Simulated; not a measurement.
# Zn2Ge2Er2, PBEsol +U: a self-consistent calculation at fixed positions

Program: an electronic-structure code (development build), plane waves with its own PAW datasets. The cell is a known structure type with other elements put in, at an estimated volume. It was generated, and needn't be a real material.

## Input

Lengths are in Å, energies in eV and positions fractional. Keys for the starting density, mixing and convergence are left out.

```yaml
crystal:
  lattice:
    - [2.063988, 3.574931, 0.0]
    - [-2.063988, 3.574931, 0.0]
    - [0.0, 0.0, 8.267466]
  atoms:
    - { symbol: Zn, position: [0.3333, 0.3334, 0.25] }
    - { symbol: Zn, position: [0.6666, 0.6667, 0.75] }
    - { symbol: Ge, position: [0.3333, 0.3334, 0.75] }
    - { symbol: Ge, position: [0.6666, 0.6667, 0.25] }
    - { symbol: Er, position: [0.0, 0.0, 0.0] }
    - { symbol: Er, position: [0.0, 0.0, 0.5] }
kpoints:
  mp_grid: { grid: [5, 5, 2], shift: [0.0, 0.0, 0.0] }
magnetization:
  spin_polarized: false
scf:
  occupations: { method: fermi_dirac }
hamiltonian:
  pseudopotentials: { kind: paw }
  xc: pbesol
  hubbard:
    projectors: all-electron-ortho-atomic
    sites: [{ species: Er, l: f, u_eff: 5.33 }]
basis:
  ecutwfc: 420
```

## Result

- Free energy: -39013.7581 eV per cell, -6502.2930 eV per atom (its zero depends on the PAW datasets)
- Energy extrapolated to zero smearing: -39013.7225 eV per cell
- Valence electrons: 96
- k-points at the start of the run: 18
- Spin: not polarised

Electrons near each atom are the smooth valence density's integral over a sphere (radii in Å: Zn 1.40, Ge 1.40, Er 1.40). The spheres may overlap, only waves up to 11 Å⁻¹ are summed, and the values aren't ionic charges.

| Atom | Electrons |
|---|---|
| Zn 1 | 11.58 |
| Zn 2 | 11.58 |
| Ge 3 | 13.22 |
| Ge 4 | 13.22 |
| Er 5 | 20.25 |
| Er 6 | 20.25 |

Eigenvalues of the Hubbard occupation matrices (for one spin):

- Er 5 4f: 0.00 0.99 0.99 0.99 1.00 1.00 1.00
- Er 6 4f: 0.00 0.99 0.99 0.99 1.00 1.00 1.00

Long-wave Fourier components of the smooth valence density, as its integral over the cell times exp(-iG·r), in electrons:

| h k l | d, Å | Re | Im |
|---|---|---|---|
| 0 0 2 | 4.134 | -7.66 | 0.00 |
| 0 1 0 | 3.575 | 12.4 | 0.01 |
| 1 0 0 | 3.575 | 12.4 | -0.01 |
| 1 1 0 | 3.575 | 12.4 | 0.00 |
| 0 1 1 | 3.281 | 2.41 | 0.00 |
| 0 1 -1 | 3.281 | -2.41 | 0.00 |
| 1 0 1 | 3.281 | 2.41 | 0.00 |
| 1 0 -1 | 3.281 | -2.41 | 0.00 |
| 1 1 1 | 3.281 | -2.41 | 0.00 |
| 1 1 -1 | 3.281 | 2.41 | 0.00 |
| 0 1 2 | 2.704 | 44.3 | -0.01 |
| 0 1 -2 | 2.704 | 44.3 | -0.01 |
| 1 0 2 | 2.704 | 44.3 | 0.01 |
| 1 0 -2 | 2.704 | 44.3 | 0.01 |

This state isn't known to be the ground state.
